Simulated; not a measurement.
# HfF6Na2, a composed functional: a self-consistent calculation at fixed positions

Program: an electronic-structure code (development build), plane waves with its own PAW datasets. The cell is a known structure type with other elements put in, then strained and with its atoms displaced. It was generated, and needn't be a real material.

## Input

Lengths are in Å, energies in eV and positions fractional. Keys for the starting density, mixing and convergence are left out.

```yaml
crystal:
  lattice:
    - [5.590516, -0.005212, -0.011049]
    - [-2.799772, 5.03755, -0.028117]
    - [-0.008673, -0.030493, 4.268647]
  atoms:
    - { symbol: Hf, position: [0.012495, 0.027952, 0.004356] }
    - { symbol: F, position: [0.183715, 0.848268, 0.232202] }
    - { symbol: F, position: [0.177963, 0.341427, 0.210038] }
    - { symbol: F, position: [0.687096, 0.864395, 0.229262] }
    - { symbol: F, position: [0.802935, 0.147654, 0.76767] }
    - { symbol: F, position: [0.342287, 0.180008, 0.798596] }
    - { symbol: F, position: [0.837553, 0.672379, 0.79773] }
    - { symbol: Na, position: [0.299283, 0.657386, 0.685431] }
    - { symbol: Na, position: [0.657866, 0.334946, 0.285343] }
kpoints:
  mp_grid: { grid: [4, 4, 4], shift: [0.0, 0.5, 0.5] }
magnetization:
  spin_polarized: false
scf:
  occupations: { method: fermi_dirac }
  lower_state_search: "off"
hamiltonian:
  pseudopotentials: { kind: paw }
  xc: { exchange: { rpbe: 0.83, b88: 0.17 }, correlation: lyp }
basis:
  ecutwfc: 420
```

## Result

- Free energy: -23585.1750 eV per cell, -2620.5750 eV per atom (its zero depends on the PAW datasets)
- Energy extrapolated to zero smearing: -23585.1750 eV per cell
- Valence electrons: 86
- k-points at the start of the run: 32
- Spin: not polarised

Electrons near each atom are the smooth valence density's integral over a sphere (radii in Å: Hf 1.40, F 0.96, Na 1.40). The spheres may overlap, only waves up to 11 Å⁻¹ are summed, and the values aren't ionic charges.

| Atom | Electrons |
|---|---|
| Hf 1 | 25.66 |
| F 2 | 6.77 |
| F 3 | 6.88 |
| F 4 | 6.82 |
| F 5 | 6.79 |
| F 6 | 6.84 |
| F 7 | 6.77 |
| Na 8 | 8.12 |
| Na 9 | 8.13 |

Long-wave Fourier components of the smooth valence density, as its integral over the cell times exp(-iG·r), in electrons:

| h k l | d, Å | Re | Im |
|---|---|---|---|
| 0 1 0 | 5.035 | 21.4 | -4.50 |
| 1 -1 0 | 4.892 | 19.2 | 1.16 |
| 1 0 0 | 4.884 | 19.8 | -2.05 |
| 0 0 1 | 4.268 | 23.6 | -1.29 |
| 0 1 -1 | 3.278 | 22.8 | -3.41 |
| 0 1 1 | 3.234 | 18.5 | -6.27 |
| 1 0 -1 | 3.230 | 19.5 | -1.13 |
| 1 -1 1 | 3.221 | 21.4 | -1.55 |
| 1 -1 -1 | 3.211 | 23.7 | 1.42 |
| 1 0 1 | 3.198 | 21.4 | -0.23 |
| 1 -2 0 | 2.880 | 18.3 | 7.13 |
| 1 1 0 | 2.875 | 18.3 | 1.85 |
| 2 -1 0 | 2.795 | 18.5 | 2.60 |
| 0 2 0 | 2.517 | -2.70 | -4.13 |

This state isn't known to be the ground state.
